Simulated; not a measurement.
# Bi2Se2Te, PBE: a self-consistent calculation at fixed positions

Program: an electronic-structure code (development build), plane waves with its own PAW datasets. The cell is a crystal's, with a point defect. It was generated, and needn't be a real material.

## Input

Lengths are in Å, energies in eV and positions fractional. Keys for the starting density, mixing and convergence are left out.

```yaml
crystal:
  lattice:
    - [4.10317, 0.014267, 0.024852]
    - [-2.039229, 3.539406, 0.00482]
    - [-1.989765, 1.221284, 9.504628]
  atoms:
    - { symbol: Bi, position: [0.435345, 0.637876, 0.203823] }
    - { symbol: Se, position: [0.612172, 0.381539, 0.793742] }
    - { symbol: Bi, position: [0.251669, 0.796666, 0.626874] }
    - { symbol: Se, position: [0.828974, 0.261978, 0.364918] }
    - { symbol: Te, position: [0.043173, 0.056939, 0.989204] }
kpoints:
  mp_grid: { grid: [5, 5, 2], shift: [0.5, 0.5, 0.5] }
magnetization:
  spin_polarized: false
scf:
  occupations: { method: fermi_dirac }
  lower_state_search: "off"
hamiltonian:
  pseudopotentials: { kind: paw }
  xc: pbe
basis:
  ecutwfc: 420
```

## Result

- Free energy: -42711.7490 eV per cell, -8542.3498 eV per atom (its zero depends on the PAW datasets)
- Energy extrapolated to zero smearing: -42711.7448 eV per cell
- Valence electrons: 78
- k-points at the start of the run: 25
- Spin: not polarised

Electrons near each atom are the smooth valence density's integral over a sphere (radii in Å: Bi 1.40, Se 1.40, Te 1.40). The spheres may overlap, only waves up to 11 Å⁻¹ are summed, and the values aren't ionic charges.

| Atom | Electrons |
|---|---|
| Bi 1 | 12.74 |
| Se 2 | 14.94 |
| Bi 3 | 12.70 |
| Se 4 | 14.99 |
| Te 5 | 14.12 |

Long-wave Fourier components of the smooth valence density, as its integral over the cell times exp(-iG·r), in electrons:

| h k l | d, Å | Re | Im |
|---|---|---|---|
| 0 0 1 | 9.510 | 3.32 | 0.86 |
| 0 0 2 | 4.755 | -10.2 | 4.81 |
| 1 0 0 | 3.541 | -1.60 | 2.60 |
| 0 1 0 | 3.515 | -2.96 | -7.95 |
| 1 -1 -1 | 3.512 | -0.08 | -2.68 |
| 0 1 1 | 3.449 | 4.02 | -1.66 |
| 1 0 -1 | 3.444 | -2.04 | 1.98 |
| 1 -1 0 | 3.441 | -4.89 | 0.10 |
| 1 0 1 | 3.207 | 4.94 | -6.74 |
| 0 0 3 | 3.170 | 10.5 | -1.05 |
| 1 -1 -2 | 3.165 | 4.83 | 4.73 |
| 0 1 -1 | 3.163 | 4.79 | -1.93 |
| 0 1 2 | 3.025 | 46.0 | -4.07 |
| 1 -1 1 | 3.016 | 44.8 | 0.43 |

This state isn't known to be the ground state.
